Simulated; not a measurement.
# Li2Cs4Se12Ga2, a composed functional: a self-consistent calculation at fixed positions

Program: an electronic-structure code (development build), plane waves with its own PAW datasets. The cell is a slab in vacuum. It was generated, and needn't be a real material.

## Input

Lengths are in Å, energies in eV and positions fractional. Keys for the starting density, mixing and convergence are left out.

```yaml
crystal:
  lattice:
    - [5.924815, 0.0, 0.0]
    - [-0.041333, 7.329089, 0.0]
    - [0.0, 0.0, 28.73000143]
  atoms:
    - { symbol: Li, position: [0.465215, 0.388817, 0.44600489] }
    - { symbol: Li, position: [0.368102, 0.863564, 0.66365331] }
    - { symbol: Cs, position: [0.287699, 0.435317, 0.29873832] }
    - { symbol: Cs, position: [0.191232, 0.854986, 0.52140182] }
    - { symbol: Cs, position: [0.739183, 0.898574, 0.37770629] }
    - { symbol: Cs, position: [0.653484, 0.33998, 0.60088031] }
    - { symbol: Se, position: [0.733671, 0.557244, 0.47878952] }
    - { symbol: Se, position: [0.677942, 0.051104, 0.70414203] }
    - { symbol: Se, position: [0.716093, 0.160987, 0.48731387] }
    - { symbol: Se, position: [0.681374, 0.595192, 0.69789484] }
    - { symbol: Se, position: [0.713604, 0.384705, 0.39163955] }
    - { symbol: Se, position: [0.71677, 0.877486, 0.60894905] }
    - { symbol: Se, position: [0.197021, 0.601836, 0.42054425] }
    - { symbol: Se, position: [0.13752, 0.046194, 0.64545917] }
    - { symbol: Se, position: [0.190152, 0.201782, 0.42370602] }
    - { symbol: Se, position: [0.132165, 0.685292, 0.63968475] }
    - { symbol: Se, position: [0.243767, 0.874366, 0.29585797] }
    - { symbol: Se, position: [0.194064, 0.348066, 0.51028971] }
    - { symbol: Ga, position: [0.957331, 0.370382, 0.45303372] }
    - { symbol: Ga, position: [0.888666, 0.84294, 0.66944832] }
kpoints:
  mp_grid: { grid: [3, 3, 1], shift: [0.0, 0.0, 0.0] }
magnetization:
  spin_polarized: false
scf:
  occupations: { method: cold, width: 0.0289 }
  lower_state_search: "off"
hamiltonian:
  pseudopotentials: { kind: paw }
  xc: { exchange: r2scan, correlation: pbesol }
efield:
  axis: 3
  dipole_correction: true
  amplitude: -0.049
basis:
  ecutwfc: 500
```

## Result

- Free energy: -96589.6583 eV per cell, -4829.4829 eV per atom (its zero depends on the PAW datasets)
- Energy extrapolated to zero smearing: -96589.6589 eV per cell
- Valence electrons: 260
- k-points at the start of the run: 5
- Spin: not polarised

Electrons near each atom are the smooth valence density's integral over a sphere (radii in Å: Li 1.40, Cs 1.40, Se 1.40, Ga 1.40). The spheres may overlap, only waves up to 11 Å⁻¹ are summed, and the values aren't ionic charges.

| Atom | Electrons |
|---|---|
| Li 1 | 4.01 |
| Li 2 | 4.00 |
| Cs 3 | 6.71 |
| Cs 4 | 6.70 |
| Cs 5 | 6.70 |
| Cs 6 | 6.70 |
| Se 7 | 15.29 |
| Se 8 | 14.99 |
| Se 9 | 15.04 |
| Se 10 | 14.91 |
| Se 11 | 15.14 |
| Se 12 | 15.29 |
| Se 13 | 15.02 |
| Se 14 | 15.21 |
| Se 15 | 15.29 |
| Se 16 | 15.37 |
| Se 17 | 14.80 |
| Se 18 | 15.16 |
| Ga 19 | 13.85 |
| Ga 20 | 13.69 |

Long-wave Fourier components of the smooth valence density, as its integral over the cell times exp(-iG·r), in electrons:

| h k l | d, Å | Re | Im |
|---|---|---|---|
| 0 0 1 | 28.730 | -182 | 23.6 |
| 0 0 2 | 14.365 | 33.2 | -10.8 |
| 0 0 3 | 9.577 | 43.2 | -35.3 |
| 0 1 0 | 7.329 | -3.86 | 2.18 |
| 0 0 4 | 7.183 | -14.1 | 75.4 |
| 0 1 1 | 7.102 | -9.45 | 41.6 |
| 0 1 -1 | 7.102 | 40.7 | -12.7 |
| 0 1 2 | 6.529 | 2.26 | -83.4 |
| 0 1 -2 | 6.529 | -73.1 | -4.55 |
| 1 0 0 | 5.925 | 23.8 | 13.6 |
| 0 1 3 | 5.820 | 6.19 | 83.8 |
| 0 1 -3 | 5.820 | 67.8 | 17.3 |
| 1 0 1 | 5.803 | -61.5 | -6.69 |
| 1 0 -1 | 5.803 | 15.8 | -11.6 |

This state isn't known to be the ground state.
